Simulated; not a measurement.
# In2Pr2Ag4, a composed functional: a self-consistent calculation at fixed positions

Program: an electronic-structure code (development build), plane waves with its own PAW datasets. The cell is strained, with displaced atoms. It was generated, and needn't be a real material.

## Input

Lengths are in Å, energies in eV and positions fractional. Keys for the starting density, mixing and convergence are left out.

```yaml
crystal:
  lattice:
    - [-6.865576, 3.315825, 3.34417]
    - [3.561625, -0.063288, 3.665131]
    - [3.557163, 3.623401, -0.058826]
  atoms:
    - { symbol: In, position: [0.007239, 0.996548, 0.968421] }
    - { symbol: In, position: [0.526681, 0.461252, 0.528821] }
    - { symbol: Pr, position: [0.2206, 0.752628, 0.739759] }
    - { symbol: Pr, position: [0.747319, 0.308625, 0.190641] }
    - { symbol: Ag, position: [0.1191, 0.436518, 0.313994] }
    - { symbol: Ag, position: [0.638483, 0.887607, 0.852474] }
    - { symbol: Ag, position: [0.36155, 0.149635, 0.103931] }
    - { symbol: Ag, position: [0.881591, 0.550807, 0.678123] }
kpoints:
  mp_grid: { grid: [3, 4, 4], shift: [0.5, 0.5, 0.5] }
magnetization:
  spin_polarized: false
scf:
  occupations: { method: fermi_dirac }
  lower_state_search: "off"
hamiltonian:
  pseudopotentials: { kind: paw }
  xc: { exchange: { pbe: 0.61, rpw86: 0.39 }, correlation: pbe }
basis:
  ecutwfc: 420
```

## Result

- Free energy: -55582.0522 eV per cell, -6947.7565 eV per atom (its zero depends on the PAW datasets)
- Energy extrapolated to zero smearing: -55581.5838 eV per cell
- Valence electrons: 128
- k-points at the start of the run: 24
- Spin: not polarised

Electrons near each atom are the smooth valence density's integral over a sphere (radii in Å: In 1.40, Pr 1.40, Ag 1.40). The spheres may overlap, only waves up to 11 Å⁻¹ are summed, and the values aren't ionic charges.

| Atom | Electrons |
|---|---|
| In 1 | 11.55 |
| In 2 | 11.48 |
| Pr 3 | 10.50 |
| Pr 4 | 10.52 |
| Ag 5 | 18.16 |
| Ag 6 | 18.12 |
| Ag 7 | 18.10 |
| Ag 8 | 18.28 |

Long-wave Fourier components of the smooth valence density, as its integral over the cell times exp(-iG·r), in electrons:

| h k l | d, Å | Re | Im |
|---|---|---|---|
| 1 0 0 | 7.818 | 5.20 | 1.57 |
| 0 1 0 | 4.435 | -10.8 | -5.22 |
| 0 0 1 | 4.397 | 11.4 | 6.92 |
| 1 -1 -1 | 4.290 | 3.96 | 0.35 |
| 1 -1 0 | 4.194 | -7.03 | -8.17 |
| 1 0 -1 | 4.189 | 15.5 | -0.95 |
| 0 1 1 | 4.103 | 3.57 | 2.37 |
| 2 0 0 | 3.909 | 0.56 | -6.91 |
| 1 1 0 | 3.591 | -23.5 | 1.52 |
| 1 0 1 | 3.554 | -24.0 | -1.70 |
| 2 -1 -1 | 3.493 | -25.6 | -1.12 |
| 2 0 -1 | 3.245 | -2.54 | 1.30 |
| 2 -1 0 | 3.235 | -13.4 | 0.63 |
| 1 1 1 | 3.207 | -1.67 | 2.89 |

This state isn't known to be the ground state.
